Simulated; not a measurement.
# Sc3Ag2BSn3, r2SCAN with spin-orbit coupling: a self-consistent calculation at fixed positions

Program: an electronic-structure code (development build), plane waves with its own PAW datasets. The cell is a crystal's, with a point defect. It was generated, and needn't be a real material.

## Input

Lengths are in Å, energies in eV and positions fractional. Keys for the starting density, mixing and convergence are left out.

```yaml
crystal:
  lattice:
    - [3.38242, 6.113396, 0.050338]
    - [-3.346664, 6.092752, 0.020687]
    - [0.018167, 0.025124, 4.224105]
  atoms:
    - { symbol: Sc, position: [0.552775, 0.444618, 0.503244] }
    - { symbol: Sc, position: [0.44271, 0.998933, 0.533345] }
    - { symbol: Sc, position: [0.003392, 0.551121, 0.52479] }
    - { symbol: Ag, position: [0.245688, 0.750134, 0.017675] }
    - { symbol: B, position: [0.752352, 0.999799, 0.993589] }
    - { symbol: Ag, position: [0.009641, 0.232528, 0.994871] }
    - { symbol: Sn, position: [0.683518, 0.659385, 0.004419] }
    - { symbol: Sn, position: [0.333296, 0.337879, 0.008386] }
    - { symbol: Sn, position: [0.994758, 0.001368, 0.503806] }
kpoints:
  mp_grid: { grid: [3, 3, 4], shift: [0.5, 0.0, 0.5] }
magnetization:
  noncollinear: true
  spin_orbit: true
scf:
  occupations: { method: fermi_dirac }
hamiltonian:
  pseudopotentials: { kind: paw_fr }
  xc: r2scan
basis:
  ecutwfc: 500
```

## Result

- Free energy: -39854.6956 eV per cell, -4428.2995 eV per atom (its zero depends on the PAW datasets)
- Energy extrapolated to zero smearing: -39854.5987 eV per cell
- Valence electrons: 116
- k-points at the start of the run: 18
- Spin: spinor wavefunctions, with every site's spin moment under 0.01 μB

Electrons near each atom are the smooth valence density's integral over a sphere (radii in Å: Sc 1.40, Ag 1.40, B 1.15, Sn 1.40). The spheres may overlap, only waves up to 11 Å⁻¹ are summed, and the values aren't ionic charges.

| Atom | Electrons |
|---|---|
| Sc 1 | 9.50 |
| Sc 2 | 9.48 |
| Sc 3 | 9.55 |
| Ag 4 | 18.35 |
| B 5 | 2.26 |
| Ag 6 | 18.35 |
| Sn 7 | 12.59 |
| Sn 8 | 12.61 |
| Sn 9 | 12.45 |

Long-wave Fourier components of the smooth valence density, as its integral over the cell times exp(-iG·r), in electrons:

| h k l | d, Å | Re | Im |
|---|---|---|---|
| 1 1 0 | 6.103 | 9.36 | -13.3 |
| 1 0 0 | 5.907 | 10.3 | -15.0 |
| 0 1 0 | 5.878 | -4.72 | -0.27 |
| 0 0 1 | 4.224 | 19.2 | 1.38 |
| 1 1 1 | 3.492 | 2.65 | -14.9 |
| 2 1 0 | 3.491 | 18.5 | -19.6 |
| 1 2 0 | 3.472 | 6.03 | 3.40 |
| 1 0 1 | 3.458 | 1.65 | -12.0 |
| 1 1 -1 | 3.454 | 1.06 | -8.42 |
| 0 1 -1 | 3.433 | -10.8 | -0.83 |
| 0 1 1 | 3.427 | -7.85 | 1.19 |
| 1 0 -1 | 3.414 | 4.19 | -13.0 |
| 1 -1 0 | 3.364 | 7.97 | 5.21 |
| 2 2 0 | 3.051 | 15.1 | 1.03 |

This state isn't known to be the ground state.
